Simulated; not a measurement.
# Zr2Fe2Cl11, PBE: a self-consistent calculation at fixed positions

Program: an electronic-structure code (development build), plane waves with its own PAW datasets. The cell is a crystal's, with a point defect. It was generated, and needn't be a real material.

## Input

Lengths are in Å, energies in eV and positions fractional. Keys for the starting density, mixing and convergence are left out.

```yaml
crystal:
  lattice:
    - [3.037498, 5.273984, -0.058263]
    - [-3.055059, 5.284123, -0.039844]
    - [-0.034551, -0.106253, 11.467607]
  atoms:
    - { symbol: Zr, position: [0.698095, 0.639476, 0.760874] }
    - { symbol: Zr, position: [0.322129, 0.311557, 0.246889] }
    - { symbol: Fe, position: [0.980875, 0.000791, 0.742593] }
    - { symbol: Fe, position: [0.036561, 0.999926, 0.234017] }
    - { symbol: Cl, position: [0.310656, 0.984074, 0.621263] }
    - { symbol: Cl, position: [0.669245, 0.340032, 0.626356] }
    - { symbol: Cl, position: [0.950878, 0.702115, 0.618997] }
    - { symbol: Cl, position: [0.97381, 0.334276, 0.863209] }
    - { symbol: Cl, position: [0.351887, 0.705677, 0.864583] }
    - { symbol: Cl, position: [0.660515, 0.027093, 0.379149] }
    - { symbol: Cl, position: [0.320781, 0.637329, 0.372423] }
    - { symbol: Cl, position: [0.998071, 0.337206, 0.362687] }
    - { symbol: Cl, position: [0.305755, 0.031989, 0.121592] }
    - { symbol: Cl, position: [0.04269, 0.62454, 0.134334] }
    - { symbol: Cl, position: [0.674993, 0.286845, 0.135945] }
kpoints:
  mp_grid: { grid: [4, 4, 2], shift: [0.5, 0.0, 0.0] }
magnetization:
  spin_polarized: false
scf:
  occupations: { method: fermi_dirac }
  lower_state_search: "off"
hamiltonian:
  pseudopotentials: { kind: paw }
  xc: pbe
total_charge: 1
basis:
  ecutwfc: 420
```

## Result

- Free energy: -29222.3999 eV per cell, -1948.1600 eV per atom (its zero depends on the PAW datasets)
- Energy extrapolated to zero smearing: -29222.2409 eV per cell
- Valence electrons: 132
- k-points at the start of the run: 16
- Spin: not polarised

Electrons near each atom are the smooth valence density's integral over a sphere (radii in Å: Zr 1.40, Fe 1.40, Cl 1.28). The spheres may overlap, only waves up to 11 Å⁻¹ are summed, and the values aren't ionic charges.

| Atom | Electrons |
|---|---|
| Zr 1 | 10.31 |
| Zr 2 | 10.46 |
| Fe 3 | 15.34 |
| Fe 4 | 15.45 |
| Cl 5 | 6.14 |
| Cl 6 | 6.18 |
| Cl 7 | 6.22 |
| Cl 8 | 6.41 |
| Cl 9 | 6.29 |
| Cl 10 | 6.20 |
| Cl 11 | 6.21 |
| Cl 12 | 6.24 |
| Cl 13 | 6.39 |
| Cl 14 | 6.33 |
| Cl 15 | 6.27 |

Long-wave Fourier components of the smooth valence density, as its integral over the cell times exp(-iG·r), in electrons:

| h k l | d, Å | Re | Im |
|---|---|---|---|
| 0 0 1 | 11.466 | -4.17 | -5.22 |
| 0 0 2 | 5.733 | -49.9 | -9.30 |
| 0 1 0 | 5.285 | 14.5 | -3.90 |
| 1 1 0 | 5.278 | 21.1 | -7.65 |
| 1 0 0 | 5.269 | 24.4 | -5.42 |
| 1 1 -1 | 4.829 | -16.0 | -9.93 |
| 1 0 -1 | 4.814 | 22.1 | -6.52 |
| 0 1 -1 | 4.807 | 16.1 | 2.43 |
| 0 1 1 | 4.792 | -20.8 | -4.90 |
| 1 0 1 | 4.761 | -18.0 | -2.44 |
| 1 1 1 | 4.761 | 18.5 | -0.97 |
| 1 1 -2 | 3.920 | -22.2 | 4.44 |
| 1 0 -2 | 3.908 | -21.6 | 4.30 |
| 0 1 -2 | 3.893 | -13.9 | 12.2 |

This state isn't known to be the ground state.
